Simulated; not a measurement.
# Zr2Au8, a composed functional: a self-consistent calculation at fixed positions

Program: an electronic-structure code (development build), plane waves with its own PAW datasets. The cell is a known structure type with other elements put in, at an estimated volume. It was generated, and needn't be a real material.

## Input

Lengths are in Å, energies in eV and positions fractional. Keys for the starting density, mixing and convergence are left out.

```yaml
crystal:
  lattice:
    - [-3.684197, 3.684197, 3.320073]
    - [3.684197, -3.684197, 3.320073]
    - [3.684197, 3.684197, -3.320073]
  atoms:
    - { symbol: Zr, position: [0.0, 0.0, 0.0] }
    - { symbol: Zr, position: [0.75, 0.25, 0.5] }
    - { symbol: Au, position: [0.2368, 0.9255, 0.3113] }
    - { symbol: Au, position: [0.6755, 0.8642, 0.1887] }
    - { symbol: Au, position: [0.6142, 0.9255, 0.6887] }
    - { symbol: Au, position: [0.6755, 0.4868, 0.8113] }
    - { symbol: Au, position: [0.5132, 0.3245, 0.1887] }
    - { symbol: Au, position: [0.0745, 0.7632, 0.6887] }
    - { symbol: Au, position: [0.1358, 0.3245, 0.8113] }
    - { symbol: Au, position: [0.0745, 0.3858, 0.3113] }
kpoints:
  mp_grid: { grid: [4, 4, 4], shift: [0.0, 0.0, 0.0] }
magnetization:
  spin_polarized: false
scf:
  occupations: { method: methfessel_paxton, width: 0.0162 }
  lower_state_search: "off"
hamiltonian:
  pseudopotentials: { kind: paw }
  xc: { exchange: b88, correlation: pbe }
basis:
  ecutwfc: 420
```

## Result

- Free energy: -113910.7686 eV per cell, -11391.0769 eV per atom (its zero depends on the PAW datasets)
- Energy extrapolated to zero smearing: -113910.7686 eV per cell
- Valence electrons: 176
- k-points at the start of the run: 13
- Spin: not polarised

Electrons near each atom are the smooth valence density's integral over a sphere (radii in Å: Zr 1.40, Au 1.40). The spheres may overlap, only waves up to 11 Å⁻¹ are summed, and the values aren't ionic charges.

| Atom | Electrons |
|---|---|
| Zr 1 | 11.37 |
| Zr 2 | 11.37 |
| Au 3 | 18.14 |
| Au 4 | 18.14 |
| Au 5 | 18.14 |
| Au 6 | 18.14 |
| Au 7 | 18.14 |
| Au 8 | 18.14 |
| Au 9 | 18.14 |
| Au 10 | 18.14 |

Long-wave Fourier components of the smooth valence density, as its integral over the cell times exp(-iG·r), in electrons:

| h k l | d, Å | Re | Im |
|---|---|---|---|
| 1 0 0 | 4.933 | 7.04 | 7.04 |
| 0 1 0 | 4.933 | 7.04 | -7.04 |
| 0 1 -1 | 4.933 | 7.04 | 7.04 |
| 1 0 -1 | 4.933 | 7.04 | -7.04 |
| 1 -1 1 | 3.684 | 29.8 | 0.00 |
| 1 -1 -1 | 3.684 | 29.8 | 0.00 |
| 0 1 1 | 2.952 | -13.1 | -13.1 |
| 0 1 -2 | 2.952 | -13.1 | 13.1 |
| 1 0 1 | 2.952 | -13.1 | 13.1 |
| 1 0 -2 | 2.952 | -13.1 | -13.1 |
| 2 -1 0 | 2.952 | -13.1 | 13.1 |
| 1 -2 0 | 2.952 | -13.1 | 13.1 |
| 1 -2 1 | 2.952 | -13.1 | -13.1 |
| 2 -1 -1 | 2.952 | -13.1 | -13.1 |

This state isn't known to be the ground state.
